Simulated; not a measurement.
# ThAg2, r2SCAN: a self-consistent calculation at fixed positions

Program: an electronic-structure code (development build), plane waves with its own PAW datasets. The cell matches entry 1509724 of the Crystallography Open Database, at 0.967 times its volume per atom.

## Input

Lengths are in Å, energies in eV and positions fractional. Keys for the starting density, mixing and convergence are left out.

```yaml
crystal:
  lattice:
    - [4.78229816, 0.0, 0.0]
    - [-2.39114908, 4.14158687, 0.0]
    - [0.0, 0.0, 3.31606947]
  atoms:
    - { symbol: Th, position: [0.0, 0.0, 0.0] }
    - { symbol: Ag, position: [0.3333, 0.6667, 0.5] }
    - { symbol: Ag, position: [0.6666, 0.3333, 0.5] }
kpoints:
  mp_grid: { grid: [4, 4, 5], shift: [0.0, 0.0, 0.0] }
magnetization:
  spin_polarized: false
scf:
  occupations: { method: fermi_dirac }
  lower_state_search: "off"
hamiltonian:
  pseudopotentials: { kind: paw }
  xc: r2scan
basis:
  ecutwfc: 500
```

## Result

- Free energy: -28452.8672 eV per cell, -9484.2891 eV per atom (its zero depends on the PAW datasets)
- Energy extrapolated to zero smearing: -28452.8373 eV per cell
- Valence electrons: 50
- k-points at the start of the run: 21
- Spin: not polarised

Electrons near each atom are the smooth valence density's integral over a sphere (radii in Å: Th 1.40, Ag 1.40). The spheres may overlap, only waves up to 11 Å⁻¹ are summed, and the values aren't ionic charges.

| Atom | Electrons |
|---|---|
| Th 1 | 8.55 |
| Ag 2 | 18.25 |
| Ag 3 | 18.25 |

Long-wave Fourier components of the smooth valence density, as its integral over the cell times exp(-iG·r), in electrons:

| h k l | d, Å | Re | Im |
|---|---|---|---|
| 1 0 0 | 4.142 | -8.85 | 0.00 |
| 1 -1 0 | 4.142 | -8.85 | 0.00 |
| 0 1 0 | 4.142 | -8.84 | 0.00 |
| 0 0 1 | 3.316 | -22.7 | 0.00 |
| 1 0 1 | 2.589 | 13.8 | 0.00 |
| 1 0 -1 | 2.589 | 13.8 | 0.00 |
| 1 -1 1 | 2.589 | 13.8 | 0.00 |
| 1 -1 -1 | 2.589 | 13.8 | 0.00 |
| 0 1 1 | 2.589 | 13.8 | 0.00 |
| 0 1 -1 | 2.589 | 13.8 | 0.00 |
| 2 -1 0 | 2.391 | 22.7 | 0.01 |
| 1 1 0 | 2.391 | 22.7 | 0.01 |
| 1 -2 0 | 2.391 | 22.7 | 0.01 |
| 2 0 0 | 2.071 | -7.50 | -0.01 |

This state isn't known to be the ground state.
